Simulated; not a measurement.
# Ta8Mn2C6, r2SCAN: a self-consistent calculation at fixed positions

Program: an electronic-structure code (development build), plane waves with its own PAW datasets. The cell is a known structure type with other elements put in, at an estimated volume. It was generated, and needn't be a real material.

## Input

Lengths are in Å, energies in eV and positions fractional. Keys for the starting density, mixing and convergence are left out.

```yaml
crystal:
  lattice:
    - [1.54721, 2.679845, 0.0]
    - [-1.54721, 2.679845, 0.0]
    - [0.0, 0.0, 23.972482]
  atoms:
    - { symbol: Ta, position: [0.3333, 0.3334, 0.0548] }
    - { symbol: Ta, position: [0.6666, 0.6667, 0.5548] }
    - { symbol: Ta, position: [0.3333, 0.3334, 0.4452] }
    - { symbol: Ta, position: [0.6667, 0.6667, 0.9452] }
    - { symbol: Ta, position: [0.0, 0.0, 0.15801] }
    - { symbol: Ta, position: [0.0, 0.0, 0.65801] }
    - { symbol: Ta, position: [0.0, 0.0, 0.34199] }
    - { symbol: Ta, position: [0.0, 0.0, 0.84199] }
    - { symbol: Mn, position: [0.3333, 0.3334, 0.25] }
    - { symbol: Mn, position: [0.6666, 0.6667, 0.75] }
    - { symbol: C, position: [0.6667, 0.6666, 0.1079] }
    - { symbol: C, position: [0.3334, 0.3333, 0.6079] }
    - { symbol: C, position: [0.6667, 0.6666, 0.3921] }
    - { symbol: C, position: [0.3333, 0.3333, 0.8921] }
    - { symbol: C, position: [0.0, 0.0, 0.0] }
    - { symbol: C, position: [0.0, 0.0, 0.5] }
kpoints:
  mp_grid: { grid: [7, 7, 1], shift: [0.0, 0.0, 0.0] }
magnetization:
  spin_polarized: false
scf:
  occupations: { method: fermi_dirac, width: 0.0287 }
  lower_state_search: "off"
hamiltonian:
  pseudopotentials: { kind: paw }
  xc: r2scan
basis:
  ecutwfc: 500
```

## Result

- Free energy: -88878.1492 eV per cell, -5554.8843 eV per atom (its zero depends on the PAW datasets)
- Energy extrapolated to zero smearing: -88878.1294 eV per cell
- Valence electrons: 158
- k-points at the start of the run: 25
- Spin: not polarised

Electrons near each atom are the smooth valence density's integral over a sphere (radii in Å: Ta 1.40, Mn 1.40, C 1.06). The spheres may overlap, only waves up to 11 Å⁻¹ are summed, and the values aren't ionic charges.

| Atom | Electrons |
|---|---|
| Ta 1 | 11.72 |
| Ta 2 | 11.72 |
| Ta 3 | 11.72 |
| Ta 4 | 11.72 |
| Ta 5 | 11.47 |
| Ta 6 | 11.47 |
| Ta 7 | 11.47 |
| Ta 8 | 11.47 |
| Mn 9 | 14.34 |
| Mn 10 | 14.34 |
| C 11 | 4.24 |
| C 12 | 4.24 |
| C 13 | 4.24 |
| C 14 | 4.24 |
| C 15 | 4.15 |
| C 16 | 4.15 |

Long-wave Fourier components of the smooth valence density, as its integral over the cell times exp(-iG·r), in electrons:

| h k l | d, Å | Re | Im |
|---|---|---|---|
| 0 0 4 | 5.993 | 0.68 | 0.00 |
| 0 0 6 | 3.995 | -8.95 | 0.00 |
| 0 0 8 | 2.997 | 5.24 | 0.00 |
| 0 1 0 | 2.680 | 1.61 | 0.01 |
| 1 0 0 | 2.680 | 1.61 | 0.00 |
| 1 1 0 | 2.680 | 1.62 | 0.00 |
| 0 1 1 | 2.663 | -18.6 | 0.01 |
| 0 1 -1 | 2.663 | 18.6 | -0.01 |
| 1 0 1 | 2.663 | -18.6 | -0.01 |
| 1 0 -1 | 2.663 | 18.6 | 0.01 |
| 1 1 1 | 2.663 | 18.6 | 0.00 |
| 1 1 -1 | 2.663 | -18.6 | 0.00 |
| 0 1 2 | 2.615 | -4.53 | 0.00 |
| 0 1 -2 | 2.615 | -4.53 | 0.00 |

This state isn't known to be the ground state.
